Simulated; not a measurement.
# Ti4Zr6Ga6, a composed functional: a self-consistent calculation at fixed positions

Program: an electronic-structure code (development build), plane waves with its own PAW datasets. The cell is disordered. It was generated, and needn't be a real material.

## Input

Lengths are in Å, energies in eV and positions fractional. Keys for the starting density, mixing and convergence are left out.

```yaml
crystal:
  lattice:
    - [6.953568, 0.559159, 0.377875]
    - [-0.149285, 7.260429, 0.305606]
    - [-0.729222, 1.276708, 6.782714]
  atoms:
    - { symbol: Ti, position: [0.167156, 0.997237, 0.162886] }
    - { symbol: Ti, position: [0.634787, 0.934697, 0.221088] }
    - { symbol: Ti, position: [0.963325, 0.964715, 0.513364] }
    - { symbol: Ti, position: [0.377022, 0.901817, 0.542648] }
    - { symbol: Zr, position: [0.841174, 0.288275, 0.175167] }
    - { symbol: Zr, position: [0.150294, 0.455132, 0.899528] }
    - { symbol: Zr, position: [0.130868, 0.339893, 0.50049] }
    - { symbol: Zr, position: [0.544452, 0.508846, 0.585295] }
    - { symbol: Zr, position: [0.732379, 0.809365, 0.853529] }
    - { symbol: Zr, position: [0.426971, 0.133677, 0.840603] }
    - { symbol: Ga, position: [0.842183, 0.250815, 0.758312] }
    - { symbol: Ga, position: [0.049036, 0.647568, 0.187022] }
    - { symbol: Ga, position: [0.136559, 0.836198, 0.864332] }
    - { symbol: Ga, position: [0.517941, 0.520972, 0.026369] }
    - { symbol: Ga, position: [0.39095, 0.252784, 0.241428] }
    - { symbol: Ga, position: [0.633926, 0.161243, 0.508652] }
kpoints:
  mp_grid: { grid: [3, 3, 3], shift: [0.5, 0.5, 0.0] }
magnetization:
  spin_polarized: false
scf:
  occupations: { method: fermi_dirac, width: 0.0276 }
  lower_state_search: "off"
hamiltonian:
  pseudopotentials: { kind: paw }
  xc: { exchange: rpbe, correlation: lda }
basis:
  ecutwfc: 420
```

## Result

- Free energy: -58455.5457 eV per cell, -3653.4716 eV per atom (its zero depends on the PAW datasets)
- Energy extrapolated to zero smearing: -58455.5173 eV per cell
- Valence electrons: 198
- k-points at the start of the run: 14
- Spin: not polarised

Electrons near each atom are the smooth valence density's integral over a sphere (radii in Å: Ti 1.40, Zr 1.40, Ga 1.40). The spheres may overlap, only waves up to 11 Å⁻¹ are summed, and the values aren't ionic charges.

| Atom | Electrons |
|---|---|
| Ti 1 | 10.89 |
| Ti 2 | 10.72 |
| Ti 3 | 10.89 |
| Ti 4 | 10.84 |
| Zr 5 | 10.10 |
| Zr 6 | 10.11 |
| Zr 7 | 10.10 |
| Zr 8 | 9.98 |
| Zr 9 | 10.05 |
| Zr 10 | 10.19 |
| Ga 11 | 12.20 |
| Ga 12 | 12.15 |
| Ga 13 | 12.31 |
| Ga 14 | 12.16 |
| Ga 15 | 12.38 |
| Ga 16 | 12.53 |

Long-wave Fourier components of the smooth valence density, as its integral over the cell times exp(-iG·r), in electrons:

| h k l | d, Å | Re | Im |
|---|---|---|---|
| 0 1 0 | 7.060 | 15.7 | -18.9 |
| 1 0 0 | 6.963 | -3.99 | -5.11 |
| 0 0 1 | 6.750 | 5.73 | -0.34 |
| 0 1 1 | 5.559 | -20.5 | 14.0 |
| 1 1 0 | 5.147 | 8.46 | 13.7 |
| 1 0 -1 | 4.979 | 12.5 | -7.00 |
| 1 -1 0 | 4.788 | -7.74 | -8.35 |
| 1 0 1 | 4.724 | 0.70 | -7.42 |
| 0 1 -1 | 4.400 | -12.9 | 16.2 |
| 1 1 1 | 4.373 | 6.00 | 13.8 |
| 1 -1 -1 | 4.316 | 12.7 | -7.53 |
| 1 1 -1 | 3.860 | -11.6 | -10.5 |
| 1 -1 1 | 3.593 | -1.48 | -11.2 |
| 0 2 0 | 3.530 | -0.32 | 16.1 |

This state isn't known to be the ground state.
